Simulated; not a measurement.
# Si4Dy2, a composed functional: a self-consistent calculation at fixed positions

Program: an electronic-structure code (development build), plane waves with its own PAW datasets. The cell is a known structure type with other elements put in, at an estimated volume. It was generated, and needn't be a real material.

## Input

Lengths are in Å, energies in eV and positions fractional. Keys for the starting density, mixing and convergence are left out.

```yaml
crystal:
  lattice:
    - [0.0, 4.005808, 0.0]
    - [4.005808, 0.0, 0.0]
    - [2.002904, 2.002904, -6.743077]
  atoms:
    - { symbol: Si, position: [0.41, 0.41, 0.18] }
    - { symbol: Si, position: [0.16, 0.66, 0.68] }
    - { symbol: Si, position: [0.34, 0.84, 0.32] }
    - { symbol: Si, position: [0.59, 0.59, 0.82] }
    - { symbol: Dy, position: [0.0, 0.0, 0.0] }
    - { symbol: Dy, position: [0.75, 0.25, 0.5] }
kpoints:
  mp_grid: { grid: [5, 5, 3], shift: [0.5, 0.5, 0.5] }
magnetization:
  spin_polarized: false
scf:
  occupations: { method: fermi_dirac }
  lower_state_search: "off"
hamiltonian:
  pseudopotentials: { kind: paw }
  xc: { exchange: { slater: 0.58, b88: 0.42 }, correlation: vwn5 }
basis:
  ecutwfc: 420
```

## Result

- Free energy: -23559.1368 eV per cell, -3926.5228 eV per atom (its zero depends on the PAW datasets)
- Energy extrapolated to zero smearing: -23558.4386 eV per cell
- Valence electrons: 56
- k-points at the start of the run: 24
- Spin: not polarised

Electrons near each atom are the smooth valence density's integral over a sphere (radii in Å: Si 1.40, Dy 1.40). The spheres may overlap, only waves up to 11 Å⁻¹ are summed, and the values aren't ionic charges.

| Atom | Electrons |
|---|---|
| Si 1 | 3.80 |
| Si 2 | 3.80 |
| Si 3 | 3.80 |
| Si 4 | 3.80 |
| Dy 5 | 18.05 |
| Dy 6 | 18.05 |

Long-wave Fourier components of the smooth valence density, as its integral over the cell times exp(-iG·r), in electrons:

| h k l | d, Å | Re | Im |
|---|---|---|---|
| 0 1 0 | 3.840 | 11.6 | -11.6 |
| 0 1 1 | 3.840 | 11.6 | 11.6 |
| 1 0 0 | 3.840 | 11.6 | 11.6 |
| 1 0 1 | 3.840 | 11.6 | -11.6 |
| 0 0 2 | 3.372 | 23.5 | 0.00 |
| 0 1 2 | 2.991 | 12.9 | -12.9 |
| 0 1 -1 | 2.991 | 12.9 | 12.9 |
| 1 0 2 | 2.991 | 12.9 | 12.9 |
| 1 0 -1 | 2.991 | 12.9 | -12.9 |
| 1 1 0 | 2.611 | 23.9 | 0.00 |
| 1 1 2 | 2.611 | 23.9 | 0.00 |
| 1 -1 1 | 2.611 | 23.9 | 0.00 |
| 1 -1 -1 | 2.611 | 23.9 | 0.00 |
| 0 1 3 | 2.237 | 10.4 | 10.4 |

This state isn't known to be the ground state.
